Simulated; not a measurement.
# Se5K4, r2SCAN: a self-consistent calculation at fixed positions

Program: an electronic-structure code (development build), plane waves with its own PAW datasets. The cell is a crystal's, with a point defect. It was generated, and needn't be a real material.

## Input

Lengths are in Å, energies in eV and positions fractional. Keys for the starting density, mixing and convergence are left out.

```yaml
crystal:
  lattice:
    - [4.081623, 5.175541, 0.032093]
    - [3.96587, -5.089995, -0.125963]
    - [0.094175, -0.117191, -7.639005]
  atoms:
    - { symbol: Se, position: [0.103953, 0.427102, 0.011235] }
    - { symbol: Se, position: [0.913813, 0.601841, 0.490808] }
    - { symbol: Se, position: [0.565861, 0.906246, 0.981643] }
    - { symbol: Se, position: [0.399093, 0.082349, 0.484461] }
    - { symbol: K, position: [0.562953, 0.383725, 0.144393] }
    - { symbol: K, position: [0.444682, 0.621234, 0.672969] }
    - { symbol: K, position: [0.103071, 0.91243, 0.876758] }
    - { symbol: K, position: [0.877594, 0.073902, 0.377309] }
    - { symbol: Se, position: [0.209952, 0.827001, 0.315753] }
kpoints:
  mp_grid: { grid: [3, 3, 3], shift: [0.5, 0.0, 0.0] }
magnetization:
  spin_polarized: true
scf:
  occupations: { method: fermi_dirac }
hamiltonian:
  pseudopotentials: { kind: paw }
  xc: r2scan
total_charge: -1
basis:
  ecutwfc: 500
```

## Result

- Free energy: -33563.7289 eV per cell, -3729.3032 eV per atom (its zero depends on the PAW datasets)
- Energy extrapolated to zero smearing: -33563.6763 eV per cell
- Valence electrons: 117
- k-points at the start of the run: 14
- Spin: collinear
- Total spin moment of the cell: about -0.7 μB

Electrons near each atom are the smooth valence density's integral over a sphere (radii in Å: Se 1.40, K 1.40). The spheres may overlap, only waves up to 11 Å⁻¹ are summed, and the values aren't ionic charges. The spin moments are the program's own, from other spheres that don't overlap.

| Atom | Electrons | Spin moment, μB |
|---|---|---|
| Se 1 | 14.90 | -0.32 |
| Se 2 | 14.99 | 0.00 |
| Se 3 | 14.93 | -0.21 |
| Se 4 | 15.16 | -0.01 |
| K 5 | 7.84 | 0.00 |
| K 6 | 7.85 | 0.00 |
| K 7 | 7.84 | 0.00 |
| K 8 | 7.86 | 0.00 |
| Se 9 | 15.04 | -0.01 |

Long-wave Fourier components of the smooth valence density, as its integral over the cell times exp(-iG·r), in electrons:

| h k l | d, Å | Re | Im |
|---|---|---|---|
| 0 0 1 | 7.635 | -4.54 | -14.6 |
| 1 0 0 | 6.401 | 0.01 | -17.1 |
| 0 1 0 | 6.263 | 8.81 | 16.7 |
| 1 -1 0 | 5.130 | -23.9 | -10.3 |
| 0 1 1 | 4.935 | -8.45 | -9.63 |
| 1 0 1 | 4.905 | -7.46 | -5.48 |
| 1 0 -1 | 4.905 | -1.07 | 4.96 |
| 0 1 -1 | 4.754 | -2.32 | -0.38 |
| 1 -1 -1 | 4.321 | 13.4 | 26.0 |
| 1 -1 1 | 4.198 | -9.70 | 44.6 |
| 1 1 0 | 4.022 | -15.1 | -2.08 |
| 0 0 2 | 3.817 | 36.3 | 15.4 |
| 1 1 1 | 3.595 | -0.34 | -6.78 |
| 1 1 -1 | 3.523 | -6.20 | 11.0 |

This state isn't known to be the ground state.
